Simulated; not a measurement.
# KYbS2, RPBE: a self-consistent calculation at fixed positions

Program: an electronic-structure code (development build), plane waves with its own PAW datasets. The cell is a known structure type with other elements put in, at an estimated volume. It was generated, and needn't be a real material.

## Input

Lengths are in Å, energies in eV and positions fractional. Keys for the starting density, mixing and convergence are left out.

```yaml
crystal:
  lattice:
    - [4.044959, 0.0, 0.0]
    - [-2.02248, 3.503039, 0.0]
    - [-2.02248, 1.16768, 7.356615]
  atoms:
    - { symbol: K, position: [0.0, 0.0, 0.0] }
    - { symbol: Yb, position: [0.5, 0.5, 0.5] }
    - { symbol: S, position: [0.2343, 0.7657, 0.7029] }
    - { symbol: S, position: [0.7657, 0.2343, 0.2971] }
kpoints:
  mp_grid: { grid: [5, 5, 3], shift: [0.0, 0.0, 0.0] }
magnetization:
  spin_polarized: false
scf:
  occupations: { method: fermi_dirac }
  lower_state_search: "off"
hamiltonian:
  pseudopotentials: { kind: paw }
  xc: rpbe
basis:
  ecutwfc: 420
```

## Result

- Free energy: -17166.6663 eV per cell, -4291.6666 eV per atom (its zero depends on the PAW datasets)
- Energy extrapolated to zero smearing: -17166.5618 eV per cell
- Valence electrons: 45
- k-points at the start of the run: 24
- Spin: not polarised

Electrons near each atom are the smooth valence density's integral over a sphere (radii in Å: K 1.40, Yb 1.40, S 1.32). The spheres may overlap, only waves up to 11 Å⁻¹ are summed, and the values aren't ionic charges.

| Atom | Electrons |
|---|---|
| K 1 | 7.86 |
| Yb 2 | 21.93 |
| S 3 | 5.36 |
| S 4 | 5.36 |

Long-wave Fourier components of the smooth valence density, as its integral over the cell times exp(-iG·r), in electrons:

| h k l | d, Å | Re | Im |
|---|---|---|---|
| 0 0 1 | 7.357 | -17.3 | 0.00 |
| 0 0 2 | 3.678 | 18.1 | 0.00 |
| 1 0 0 | 3.460 | -11.3 | 0.00 |
| 1 -1 -1 | 3.460 | -11.3 | 0.00 |
| 0 1 0 | 3.460 | -11.3 | 0.00 |
| 1 0 -1 | 3.339 | 16.6 | 0.00 |
| 1 -1 0 | 3.339 | 16.6 | 0.00 |
| 0 1 1 | 3.339 | 16.6 | 0.00 |
| 1 0 1 | 2.957 | 26.1 | 0.00 |
| 1 -1 -2 | 2.957 | 26.1 | 0.00 |
| 0 1 -1 | 2.957 | 26.1 | 0.00 |
| 0 1 2 | 2.744 | -8.71 | 0.00 |
| 1 0 -2 | 2.744 | -8.71 | 0.00 |
| 1 -1 1 | 2.744 | -8.71 | 0.00 |

This state isn't known to be the ground state.
